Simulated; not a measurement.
# Se8Rh3, a composed functional: a self-consistent calculation at fixed positions

Program: an electronic-structure code (development build), plane waves with its own PAW datasets. The cell is a crystal's, with a point defect. It was generated, and needn't be a real material.

## Input

Lengths are in Å, energies in eV and positions fractional. Keys for the starting density, mixing and convergence are left out.

```yaml
crystal:
  lattice:
    - [4.294394, 2.464821, 3.359317]
    - [-4.341943, 2.444513, 3.433817]
    - [-0.041361, -4.896296, 3.387113]
  atoms:
    - { symbol: Se, position: [0.874448, 0.158271, 0.631008] }
    - { symbol: Rh, position: [0.648998, 0.849575, 0.115999] }
    - { symbol: Se, position: [0.102824, 0.64668, 0.882681] }
    - { symbol: Se, position: [0.12031, 0.886408, 0.382186] }
    - { symbol: Se, position: [0.387973, 0.133444, 0.877607] }
    - { symbol: Se, position: [0.906638, 0.329414, 0.051713] }
    - { symbol: Rh, position: [0.507439, 0.473043, 0.992332] }
    - { symbol: Rh, position: [0.958097, 0.531525, 0.502511] }
    - { symbol: Se, position: [0.515105, 0.010147, 0.509303] }
    - { symbol: Se, position: [0.368764, 0.436963, 0.382692] }
    - { symbol: Se, position: [0.611487, 0.654031, 0.639576] }
kpoints:
  mp_grid: { grid: [3, 3, 3], shift: [0.0, 0.5, 0.0] }
magnetization:
  spin_polarized: false
scf:
  occupations: { method: cold, width: 0.0103 }
  lower_state_search: "off"
hamiltonian:
  pseudopotentials: { kind: paw }
  xc: { exchange: r2scan, correlation: pbesol }
basis:
  ecutwfc: 500
```

## Result

- Free energy: -63139.2023 eV per cell, -5739.9275 eV per atom (its zero depends on the PAW datasets)
- Energy extrapolated to zero smearing: -63139.2022 eV per cell
- Valence electrons: 179
- k-points at the start of the run: 14
- Spin: not polarised

Electrons near each atom are the smooth valence density's integral over a sphere (radii in Å: Se 1.40, Rh 1.40). The spheres may overlap, only waves up to 11 Å⁻¹ are summed, and the values aren't ionic charges.

| Atom | Electrons |
|---|---|
| Se 1 | 15.11 |
| Rh 2 | 16.02 |
| Se 3 | 14.99 |
| Se 4 | 15.04 |
| Se 5 | 15.20 |
| Se 6 | 14.97 |
| Rh 7 | 16.52 |
| Rh 8 | 16.39 |
| Se 9 | 15.24 |
| Se 10 | 15.08 |
| Se 11 | 15.32 |

Long-wave Fourier components of the smooth valence density, as its integral over the cell times exp(-iG·r), in electrons:

| h k l | d, Å | Re | Im |
|---|---|---|---|
| 0 1 0 | 6.049 | -15.0 | 3.49 |
| 1 0 0 | 5.979 | -11.3 | 7.05 |
| 0 0 1 | 5.952 | -8.46 | 8.93 |
| 1 -1 0 | 4.318 | -9.14 | 2.37 |
| 1 0 -1 | 4.271 | -3.84 | 1.55 |
| 0 1 -1 | 4.253 | -16.5 | -6.32 |
| 0 1 1 | 4.232 | -5.21 | -9.55 |
| 1 1 0 | 4.190 | -8.96 | 0.56 |
| 1 0 1 | 4.168 | -13.9 | 0.41 |
| 1 -1 -1 | 3.518 | -0.54 | 8.84 |
| 1 -1 1 | 3.472 | 8.28 | -7.80 |
| 1 1 -1 | 3.460 | -4.62 | 4.22 |
| 1 1 1 | 3.393 | 4.84 | -3.68 |
| 0 2 0 | 3.024 | 18.5 | -5.36 |

This state isn't known to be the ground state.
